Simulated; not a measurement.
# Ni2Cl6, RPBE: a self-consistent calculation at fixed positions

Program: an electronic-structure code (development build), plane waves with its own PAW datasets. The cell is a known structure type with other elements put in, then strained and with its atoms displaced. It was generated, and needn't be a real material.

## Input

Lengths are in Å, energies in eV and positions fractional. Keys for the starting density, mixing and convergence are left out.

```yaml
crystal:
  lattice:
    - [5.752437, 0.042218, -0.007196]
    - [0.042218, 5.772036, -0.031834]
    - [-0.007196, -0.031834, 5.697832]
  atoms:
    - { symbol: Ni, position: [0.006587, 0.99348, 0.99104] }
    - { symbol: Ni, position: [0.4928, 0.500203, 0.48978] }
    - { symbol: Cl, position: [0.256734, 0.005396, 0.482272] }
    - { symbol: Cl, position: [0.509875, 0.751941, 0.993782] }
    - { symbol: Cl, position: [0.763175, 0.002559, 0.519631] }
    - { symbol: Cl, position: [0.496894, 0.254973, 0.982637] }
    - { symbol: Cl, position: [0.012362, 0.481058, 0.75414] }
    - { symbol: Cl, position: [0.008669, 0.49824, 0.251344] }
kpoints:
  mp_grid: { grid: [3, 3, 3], shift: [0.0, 0.5, 0.0] }
magnetization:
  spin_polarized: false
scf:
  occupations: { method: gaussian, width: 0.028 }
  lower_state_search: "off"
hamiltonian:
  pseudopotentials: { kind: paw }
  xc: rpbe
basis:
  ecutwfc: 420
```

## Result

- Free energy: -18183.3405 eV per cell, -2272.9176 eV per atom (its zero depends on the PAW datasets)
- Energy extrapolated to zero smearing: -18183.3264 eV per cell
- Valence electrons: 78
- k-points at the start of the run: 14
- Spin: not polarised

Electrons near each atom are the smooth valence density's integral over a sphere (radii in Å: Ni 1.38, Cl 1.28). The spheres may overlap, only waves up to 11 Å⁻¹ are summed, and the values aren't ionic charges.

| Atom | Electrons |
|---|---|
| Ni 1 | 16.52 |
| Ni 2 | 16.52 |
| Cl 3 | 6.00 |
| Cl 4 | 5.98 |
| Cl 5 | 6.00 |
| Cl 6 | 5.98 |
| Cl 7 | 6.00 |
| Cl 8 | 6.00 |

Long-wave Fourier components of the smooth valence density, as its integral over the cell times exp(-iG·r), in electrons:

| h k l | d, Å | Re | Im |
|---|---|---|---|
| 0 1 0 | 5.771 | -0.09 | -0.35 |
| 1 0 0 | 5.752 | 0.28 | -1.95 |
| 0 0 1 | 5.698 | 0.09 | 0.79 |
| 1 1 0 | 4.104 | 20.3 | 0.69 |
| 0 1 -1 | 4.077 | 19.5 | -1.05 |
| 1 0 -1 | 4.053 | 21.4 | -0.90 |
| 1 -1 0 | 4.045 | 21.2 | 0.71 |
| 1 0 1 | 4.043 | 19.3 | 1.44 |
| 0 1 1 | 4.032 | 21.1 | 2.73 |
| 1 1 -1 | 3.345 | 0.45 | -0.61 |
| 1 1 1 | 3.315 | -1.21 | -0.66 |
| 1 -1 1 | 3.308 | -0.98 | -1.72 |
| 1 -1 -1 | 3.289 | 1.12 | -1.78 |
| 0 2 0 | 2.886 | 32.5 | 1.85 |

This state isn't known to be the ground state.
